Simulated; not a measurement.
# Th, PBE: a self-consistent calculation at fixed positions

Program: an electronic-structure code (development build), plane waves with its own PAW datasets. The system is an isolated atom, molecule or cluster in a periodic box.

## Input

Lengths are in Å, energies in eV and positions fractional. Keys for the starting density, mixing and convergence are left out.

```yaml
crystal:
  lattice:
    - [8.378585, 0.0, 0.0]
    - [0.0, 8.535692, 0.0]
    - [0.0, 0.0, 8.413631]
  atoms:
    - { symbol: Th, position: [0.5, 0.5, 0.5], spin: 2.0 }
kpoints:
  mp_grid: { grid: [1, 1, 1], shift: [0.0, 0.0, 0.0] }
magnetization:
  spin_polarized: true
scf:
  occupations: { method: gaussian, width: 0.0597 }
hamiltonian:
  pseudopotentials: { kind: paw }
  xc: pbe
basis:
  ecutwfc: 420
```

## Result

- Free energy: -13227.5936 eV per cell, -13227.5936 eV per atom (its zero depends on the PAW datasets)
- Energy extrapolated to zero smearing: -13227.5936 eV per cell
- Valence electrons: 12
- k-points at the start of the run: 1 (the crystal's symmetry wasn't imposed)
- Spin: collinear
- Total spin moment of the cell: about 2.0 μB

Electrons near each atom are the smooth valence density's integral over a sphere (radii in Å: Th 1.40). The spheres may overlap, only waves up to 11 Å⁻¹ are summed, and the values aren't ionic charges. The spin moments are the program's own, from other spheres that don't overlap.

| Atom | Electrons | Spin moment, μB |
|---|---|---|
| Th 1 | 8.40 | 1.98 |

Long-wave Fourier components of the smooth valence density, as its integral over the cell times exp(-iG·r), in electrons:

| h k l | d, Å | Re | Im |
|---|---|---|---|
| 0 1 0 | 8.536 | -10.0 | 0.00 |
| 0 0 1 | 8.414 | -9.97 | 0.00 |
| 1 0 0 | 8.379 | -9.95 | 0.00 |
| 0 1 1 | 5.992 | 8.47 | 0.03 |
| 0 1 -1 | 5.992 | 8.45 | 0.00 |
| 1 1 0 | 5.979 | 8.46 | -0.03 |
| 1 -1 0 | 5.979 | 8.44 | 0.00 |
| 1 0 1 | 5.937 | 8.39 | 0.00 |
| 1 0 -1 | 5.937 | 8.42 | 0.03 |
| 1 1 1 | 4.874 | -7.25 | 0.00 |
| 1 1 -1 | 4.874 | -7.25 | 0.00 |
| 1 -1 1 | 4.874 | -7.13 | 0.00 |
| 1 -1 -1 | 4.874 | -7.25 | 0.00 |
| 0 2 0 | 4.268 | 6.52 | 0.00 |

This state isn't known to be the ground state.
